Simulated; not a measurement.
# Ni5SmTmGa3, PBE: a self-consistent calculation at fixed positions

Program: an electronic-structure code (development build), plane waves with its own PAW datasets. The cell is a stack of two films. It was generated, and needn't be a real material.

## Input

Lengths are in Å, energies in eV and positions fractional. Keys for the starting density, mixing and convergence are left out.

```yaml
crystal:
  lattice:
    - [4.145843, -0.099432, -0.023348]
    - [0.111172, -4.519011, -0.006577]
    - [-0.054177, 0.013649, 9.665174]
  atoms:
    - { symbol: Ni, position: [0.492137, 0.325769, 0.234367] }
    - { symbol: Ni, position: [0.497828, 0.832295, 0.400376] }
    - { symbol: Sm, position: [0.488528, 0.828966, 0.081301] }
    - { symbol: Ni, position: [0.001684, 0.5669, 0.32239] }
    - { symbol: Ni, position: [0.994745, 0.069469, 0.315998] }
    - { symbol: Ni, position: [0.002849, 0.326827, 0.08615] }
    - { symbol: Tm, position: [0.465906, 0.154799, 0.629268] }
    - { symbol: Ga, position: [0.458417, 0.647656, 0.838713] }
    - { symbol: Ga, position: [0.970583, 0.663201, 0.631188] }
    - { symbol: Ga, position: [0.963833, 0.162945, 0.833204] }
kpoints:
  mp_grid: { grid: [4, 4, 2], shift: [0.0, 0.0, 0.5] }
magnetization:
  spin_polarized: false
scf:
  occupations: { method: fermi_dirac }
  lower_state_search: "off"
hamiltonian:
  pseudopotentials: { kind: paw }
  xc: pbe
basis:
  ecutwfc: 420
```

## Result

- Free energy: -61699.1103 eV per cell, -6169.9110 eV per atom (its zero depends on the PAW datasets)
- Energy extrapolated to zero smearing: -61698.4325 eV per cell
- Valence electrons: 168
- k-points at the start of the run: 16
- Spin: not polarised

Electrons near each atom are the smooth valence density's integral over a sphere (radii in Å: Ni 1.38, Sm 1.40, Tm 1.40, Ga 1.40). The spheres may overlap, only waves up to 11 Å⁻¹ are summed, and the values aren't ionic charges.

| Atom | Electrons |
|---|---|
| Ni 1 | 17.70 |
| Ni 2 | 17.54 |
| Sm 3 | 13.85 |
| Ni 4 | 17.73 |
| Ni 5 | 17.74 |
| Ni 6 | 17.54 |
| Tm 7 | 20.96 |
| Ga 8 | 12.05 |
| Ga 9 | 11.86 |
| Ga 10 | 11.94 |

Long-wave Fourier components of the smooth valence density, as its integral over the cell times exp(-iG·r), in electrons:

| h k l | d, Å | Re | Im |
|---|---|---|---|
| 0 0 1 | 9.665 | -9.94 | -29.2 |
| 0 0 2 | 4.832 | -29.8 | 1.16 |
| 0 1 0 | 4.515 | 2.95 | -11.2 |
| 1 0 0 | 4.142 | -3.32 | -4.04 |
| 0 1 -1 | 4.095 | -8.55 | -17.6 |
| 0 1 1 | 4.087 | -15.1 | -4.79 |
| 1 0 -1 | 3.822 | 6.01 | 11.2 |
| 1 0 1 | 3.792 | 7.11 | -10.9 |
| 0 1 -2 | 3.303 | 30.8 | 12.1 |
| 0 1 2 | 3.295 | -16.8 | 20.0 |
| 0 0 3 | 3.222 | 28.0 | 1.56 |
| 1 0 -2 | 3.162 | -5.03 | -12.6 |
| 1 1 0 | 3.129 | -15.2 | -13.9 |
| 1 0 2 | 3.128 | -9.63 | 12.5 |

This state isn't known to be the ground state.
